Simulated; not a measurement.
# FeS, r2SCAN: a self-consistent calculation at fixed positions

Program: an electronic-structure code (development build), plane waves with its own PAW datasets. The cell is a known structure type with other elements put in, at an estimated volume. It was generated, and needn't be a real material.

## Input

Lengths are in Å, energies in eV and positions fractional. Keys for the starting density, mixing and convergence are left out.

```yaml
crystal:
  lattice:
    - [0.0, 2.81450439, 2.81450439]
    - [2.81450439, 0.0, 2.81450439]
    - [2.81450439, 2.81450439, 0.0]
  atoms:
    - { symbol: Fe, position: [0.0, 0.0, 0.0], spin: 4.0 }
    - { symbol: S, position: [0.25, 0.25, 0.25] }
kpoints:
  mp_grid: { grid: [6, 6, 6], shift: [0.0, 0.0, 0.0] }
magnetization:
  spin_polarized: true
scf:
  occupations: { method: gaussian, width: 0.0233 }
hamiltonian:
  pseudopotentials: { kind: paw }
  xc: r2scan
basis:
  ecutwfc: 500
```

## Result

- Free energy: -5392.3480 eV per cell, -2696.1740 eV per atom (its zero depends on the PAW datasets)
- Energy extrapolated to zero smearing: -5392.3479 eV per cell
- Valence electrons: 22
- k-points at the start of the run: 112 (the crystal's symmetry wasn't imposed)
- Spin: collinear
- Total spin moment of the cell: about 4.0 μB

Electrons near each atom are the smooth valence density's integral over a sphere (radii in Å: Fe 1.40, S 1.32). The spheres may overlap, only waves up to 11 Å⁻¹ are summed, and the values aren't ionic charges. The spin moments are the program's own, from other spheres that don't overlap.

| Atom | Electrons | Spin moment, μB |
|---|---|---|
| Fe 1 | 15.09 | 3.50 |
| S 2 | 5.44 | 0.16 |

Long-wave Fourier components of the smooth valence density, as the integral over the cell of the density times exp(-iG·r), in electrons:

| h k l | d, Å | Re | Im |
|---|---|---|---|
| 0 0 1 | 3.250 | 11.8 | -3.04 |
| 0 1 0 | 3.250 | 11.8 | -3.04 |
| 1 0 0 | 3.250 | 11.8 | -3.04 |
| 1 1 1 | 3.250 | 11.8 | 3.04 |
| 0 1 1 | 2.814 | 8.69 | 0.00 |
| 1 0 1 | 2.814 | 8.54 | 0.00 |
| 1 1 0 | 2.814 | 8.54 | 0.00 |
| 1 2 1 | 1.990 | 9.22 | 0.00 |
| 2 1 1 | 1.990 | 9.03 | 0.00 |
| 0 1 -1 | 1.990 | 9.03 | 0.00 |
| 1 0 -1 | 1.990 | 9.22 | 0.00 |
| 1 1 2 | 1.990 | 9.22 | 0.00 |
| 1 -1 0 | 1.990 | 9.22 | 0.00 |
| 1 1 -1 | 1.697 | 7.03 | -0.18 |

This state isn't known to be the ground state.
